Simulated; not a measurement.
# Tm2F2O2, a composed functional: a self-consistent calculation at fixed positions

Program: an electronic-structure code (development build), plane waves with its own PAW datasets. The cell is a known structure type with other elements put in, at an estimated volume. It was generated, and needn't be a real material.

## Input

Lengths are in Å, energies in eV and positions fractional. Keys for the starting density, mixing and convergence are left out.

```yaml
crystal:
  lattice:
    - [3.71097927, 0.0, 0.0]
    - [-1.85548963, 3.2138043, 0.0]
    - [-1.85548963, 1.0712681, 6.15401967]
  atoms:
    - { symbol: Tm, position: [0.2412, 0.7588, 0.7236] }
    - { symbol: Tm, position: [0.7588, 0.2412, 0.2764] }
    - { symbol: F, position: [0.372, 0.628, 0.116] }
    - { symbol: F, position: [0.628, 0.372, 0.884] }
    - { symbol: O, position: [0.117, 0.883, 0.351] }
    - { symbol: O, position: [0.883, 0.117, 0.649] }
kpoints:
  mp_grid: { grid: [6, 6, 3], shift: [0.5, 0.5, 0.5] }
magnetization:
  spin_polarized: false
scf:
  occupations: { method: fermi_dirac }
  lower_state_search: "off"
hamiltonian:
  pseudopotentials: { kind: paw }
  xc: { exchange: pbe, correlation: lyp }
basis:
  ecutwfc: 420
```

## Result

- Free energy: -28567.1944 eV per cell, -4761.1991 eV per atom (its zero depends on the PAW datasets)
- Energy extrapolated to zero smearing: -28566.7962 eV per cell
- Valence electrons: 72
- k-points at the start of the run: 33
- Spin: not polarised

Electrons near each atom are the smooth valence density's integral over a sphere (radii in Å: Tm 1.40, F 0.96, O 0.95). The spheres may overlap, only waves up to 11 Å⁻¹ are summed, and the values aren't ionic charges.

| Atom | Electrons |
|---|---|
| Tm 1 | 21.05 |
| Tm 2 | 21.05 |
| F 3 | 6.76 |
| F 4 | 6.76 |
| O 5 | 5.77 |
| O 6 | 5.77 |

Long-wave Fourier components of the smooth valence density, as the integral over the cell of the density times exp(-iG·r), in electrons:

| h k l | d, Å | Re | Im |
|---|---|---|---|
| 0 0 1 | 6.154 | -3.60 | 0.00 |
| 1 -1 -1 | 3.166 | 1.01 | 0.00 |
| 0 1 0 | 3.166 | 1.01 | 0.00 |
| 1 0 0 | 3.166 | 1.01 | 0.00 |
| 0 0 2 | 3.077 | -31.7 | 0.00 |
| 0 1 1 | 3.035 | -30.9 | 0.00 |
| 1 0 -1 | 3.035 | -30.9 | 0.00 |
| 1 -1 0 | 3.035 | -30.9 | 0.00 |
| 0 1 -1 | 2.637 | 9.87 | 0.00 |
| 1 0 1 | 2.637 | 9.87 | 0.00 |
| 1 -1 -2 | 2.637 | 9.87 | 0.00 |
| 0 1 2 | 2.424 | 6.97 | 0.00 |
| 1 0 -2 | 2.424 | 6.97 | 0.00 |
| 1 -1 1 | 2.424 | 6.97 | 0.00 |

This state isn't known to be the ground state. Spin polarisation was switched off, and a magnetic state may lie much lower.
